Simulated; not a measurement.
# NaNbO3, PBE with spin-orbit coupling: a self-consistent calculation at fixed positions

Program: an electronic-structure code (development build), plane waves with its own PAW datasets. The cell is strained, with displaced atoms. It was generated, and needn't be a real material.

## Input

Lengths are in Å, energies in eV and positions fractional. Keys for the starting density, mixing and convergence are left out.

```yaml
crystal:
  lattice:
    - [4.000937, 0.087174, -0.087141]
    - [0.087174, 3.814696, 0.005456]
    - [-0.087141, 0.005456, 3.812557]
  atoms:
    - { symbol: Na, position: [0.017438, 0.032481, 0.01743] }
    - { symbol: Nb, position: [0.502748, 0.51015, 0.497578], spin: 1, spin_axis: [-0.02285, 0.00143, 0.99974] }
    - { symbol: O, position: [0.4834, 0.50577, 0.024398] }
    - { symbol: O, position: [0.018627, 0.497181, 0.51745] }
    - { symbol: O, position: [0.482914, 0.001536, 0.501887] }
kpoints:
  mp_grid: { grid: [5, 5, 5], shift: [0.5, 0.5, 0.5] }
magnetization:
  noncollinear: true
  spin_orbit: true
scf:
  occupations: { method: fermi_dirac }
hamiltonian:
  pseudopotentials: { kind: paw_fr }
  xc: pbe
basis:
  ecutwfc: 420
```

## Result

- Free energy: -7746.4580 eV per cell, -1549.2916 eV per atom (its zero depends on the PAW datasets)
- Energy extrapolated to zero smearing: -7746.4580 eV per cell
- Valence electrons: 40
- k-points at the start of the run: 125
- Spin: spinor wavefunctions, with every site's spin moment under 0.01 μB

Electrons near each atom are the smooth valence density's integral over a sphere (radii in Å: Na 1.40, Nb 1.40, O 0.95). The spheres may overlap, only waves up to 11 Å⁻¹ are summed, and the values aren't ionic charges.

| Atom | Electrons |
|---|---|
| Na 1 | 8.26 |
| Nb 2 | 12.58 |
| O 3 | 5.87 |
| O 4 | 5.76 |
| O 5 | 5.86 |

Long-wave Fourier components of the smooth valence density, as the integral over the cell of the density times exp(-iG·r), in electrons:

| h k l | d, Å | Re | Im |
|---|---|---|---|
| 1 0 0 | 3.995 | -6.34 | -2.39 |
| 0 1 0 | 3.812 | -6.21 | -0.90 |
| 0 0 1 | 3.810 | -6.17 | -1.11 |
| 1 1 0 | 2.822 | 7.99 | -2.22 |
| 1 0 -1 | 2.821 | 8.42 | -0.79 |
| 0 1 1 | 2.700 | 7.75 | -1.74 |
| 1 -1 0 | 2.698 | 8.02 | 1.55 |
| 1 0 1 | 2.697 | 7.97 | 0.18 |
| 0 1 -1 | 2.689 | 7.93 | -1.08 |
| 1 1 -1 | 2.299 | 11.8 | 0.51 |
| 1 -1 -1 | 2.237 | 11.4 | 2.41 |
| 1 1 1 | 2.237 | 11.1 | -2.82 |
| 1 -1 1 | 2.168 | 11.3 | -0.89 |
| 2 0 0 | 1.997 | 18.0 | -0.72 |

This state isn't known to be the ground state.
